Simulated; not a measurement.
# Ge2O8Cd2Li4, a composed functional: a self-consistent calculation at fixed positions

Program: an electronic-structure code (development build), plane waves with its own PAW datasets. The cell is a known structure type with other elements put in, at an estimated volume, with no exact symmetry. It was generated, and needn't be a real material.

## Input

Lengths are in Å, energies in eV and positions fractional. Keys for the starting density, mixing and convergence are left out.

```yaml
crystal:
  lattice:
    - [6.60262724, -0.0458361, 0.08695949]
    - [-0.03775903, 5.31286063, -0.00985176]
    - [0.06718459, -0.00923941, 5.01284359]
  atoms:
    - { symbol: Ge, position: [0.506437, 0.211802, 0.003386] }
    - { symbol: Ge, position: [0.017527, 0.803359, 0.528575] }
    - { symbol: O, position: [0.49603, 0.22295, 0.361726] }
    - { symbol: O, position: [0.01014, 0.79813, 0.8781] }
    - { symbol: O, position: [0.319677, 0.334612, 0.897589] }
    - { symbol: O, position: [0.222248, 0.677955, 0.392924] }
    - { symbol: O, position: [0.705177, 0.303672, 0.892001] }
    - { symbol: O, position: [0.792023, 0.669147, 0.36358] }
    - { symbol: Cd, position: [0.029677, 0.165613, 0.015273] }
    - { symbol: Cd, position: [0.521426, 0.835908, 0.510424] }
    - { symbol: Li, position: [0.259271, 0.366495, 0.519102] }
    - { symbol: Li, position: [0.217172, 0.671024, 0.03315] }
    - { symbol: Li, position: [0.714649, 0.325251, 0.485063] }
    - { symbol: Li, position: [0.77541, 0.681443, 0.052379] }
    - { symbol: O, position: [0.983365, 0.175096, 0.438475] }
    - { symbol: O, position: [0.507509, 0.837926, 0.902932] }
kpoints:
  mp_grid: { grid: [3, 4, 4], shift: [0.5, 0.0, 0.0] }
magnetization:
  spin_polarized: false
scf:
  occupations: { method: fermi_dirac, width: 0.083 }
  lower_state_search: "off"
hamiltonian:
  pseudopotentials: { kind: paw }
  xc: { exchange: { slater: 0.12, b88: 0.88 }, correlation: vwn5 }
basis:
  ecutwfc: 420
```

## Result

- Free energy: -30681.4592 eV per cell, -1917.5912 eV per atom (its zero depends on the PAW datasets)
- Energy extrapolated to zero smearing: -30681.4592 eV per cell
- Valence electrons: 128
- k-points at the start of the run: 26
- Spin: not polarised

Electrons near each atom are the smooth valence density's integral over a sphere (radii in Å: Ge 1.40, O 0.95, Cd 1.40, Li 1.40). The spheres may overlap, only waves up to 11 Å⁻¹ are summed, and the values aren't ionic charges.

| Atom | Electrons |
|---|---|
| Ge 1 | 16.65 |
| Ge 2 | 14.67 |
| O 3 | 5.82 |
| O 4 | 5.85 |
| O 5 | 6.05 |
| O 6 | 5.91 |
| O 7 | 6.05 |
| O 8 | 5.80 |
| Cd 9 | 18.90 |
| Cd 10 | 19.06 |
| Li 11 | 3.99 |
| Li 12 | 4.27 |
| Li 13 | 4.35 |
| Li 14 | 4.75 |
| O 15 | 5.65 |
| O 16 | 5.71 |

Long-wave Fourier components of the smooth valence density, as the integral over the cell of the density times exp(-iG·r), in electrons:

| h k l | d, Å | Re | Im |
|---|---|---|---|
| 1 0 0 | 6.600 | -1.71 | -1.18 |
| 0 1 0 | 5.312 | 17.6 | -0.66 |
| 0 0 1 | 5.011 | 0.61 | -0.02 |
| 1 -1 0 | 4.167 | 2.77 | -0.92 |
| 1 1 0 | 4.111 | 0.32 | 2.37 |
| 1 0 1 | 4.043 | 5.24 | -4.75 |
| 1 0 -1 | 3.941 | 3.18 | -1.25 |
| 0 1 -1 | 3.652 | 2.65 | -40.2 |
| 0 1 1 | 3.639 | -2.54 | -35.3 |
| 2 0 0 | 3.300 | 42.3 | -10.6 |
| 1 -1 1 | 3.235 | 9.24 | -5.02 |
| 1 1 1 | 3.200 | 3.19 | 2.31 |
| 1 -1 -1 | 3.174 | 9.53 | -3.83 |
| 1 1 -1 | 3.157 | 7.29 | -0.95 |

This state isn't known to be the ground state.
